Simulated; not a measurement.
# LaB6, PBE: a self-consistent calculation at fixed positions

Program: an electronic-structure code (development build), plane waves with its own PAW datasets. The cell is strained, with displaced atoms. It was generated, and needn't be a real material.

## Input

Lengths are in Å, energies in eV and positions fractional. Keys for the starting density, mixing and convergence are left out.

```yaml
crystal:
  lattice:
    - [4.262693, -0.014355, -0.004865]
    - [-0.014355, 4.271431, -0.026769]
    - [-0.004865, -0.026769, 4.207078]
  atoms:
    - { symbol: La, position: [0.007855, 0.013896, 0.014762] }
    - { symbol: B, position: [0.159812, 0.501962, 0.524228] }
    - { symbol: B, position: [0.501748, 0.168715, 0.517353] }
    - { symbol: B, position: [0.779403, 0.497309, 0.483118] }
    - { symbol: B, position: [0.472846, 0.813098, 0.539687] }
    - { symbol: B, position: [0.489948, 0.471975, 0.199751] }
    - { symbol: B, position: [0.492549, 0.538205, 0.804487] }
kpoints:
  mp_grid: { grid: [4, 4, 4], shift: [0.0, 0.0, 0.0] }
magnetization:
  spin_polarized: false
scf:
  occupations: { method: fermi_dirac, width: 0.0206 }
  lower_state_search: "off"
hamiltonian:
  pseudopotentials: { kind: paw }
  xc: pbe
basis:
  ecutwfc: 420
```

## Result

- Free energy: -7188.0662 eV per cell, -1026.8666 eV per atom (its zero depends on the PAW datasets)
- Energy extrapolated to zero smearing: -7188.0654 eV per cell
- Valence electrons: 29
- k-points at the start of the run: 36
- Spin: not polarised

Electrons near each atom are the smooth valence density's integral over a sphere (radii in Å: La 1.40, B 1.15). The spheres may overlap, only waves up to 11 Å⁻¹ are summed, and the values aren't ionic charges.

| Atom | Electrons |
|---|---|
| La 1 | 8.17 |
| B 2 | 3.20 |
| B 3 | 3.32 |
| B 4 | 3.45 |
| B 5 | 3.54 |
| B 6 | 3.25 |
| B 7 | 3.43 |

Long-wave Fourier components of the smooth valence density, as its integral over the cell times exp(-iG·r), in electrons:

| h k l | d, Å | Re | Im |
|---|---|---|---|
| 0 1 0 | 4.271 | -0.06 | -0.33 |
| 1 0 0 | 4.263 | -0.43 | -0.59 |
| 0 0 1 | 4.207 | -0.52 | 0.23 |
| 1 -1 0 | 3.027 | 4.20 | 0.15 |
| 0 1 -1 | 3.016 | 5.40 | -0.19 |
| 1 1 0 | 3.007 | 4.65 | -0.91 |
| 1 0 -1 | 2.998 | 4.37 | 0.54 |
| 1 0 1 | 2.991 | 5.04 | -1.07 |
| 0 1 1 | 2.978 | 3.72 | -0.52 |
| 1 -1 1 | 2.466 | 4.41 | -0.16 |
| 1 1 -1 | 2.459 | 4.41 | 0.32 |
| 1 -1 -1 | 2.449 | 5.84 | 0.90 |
| 1 1 1 | 2.434 | 4.89 | -0.46 |
| 0 2 0 | 2.136 | 3.55 | -0.47 |

This state isn't known to be the ground state.
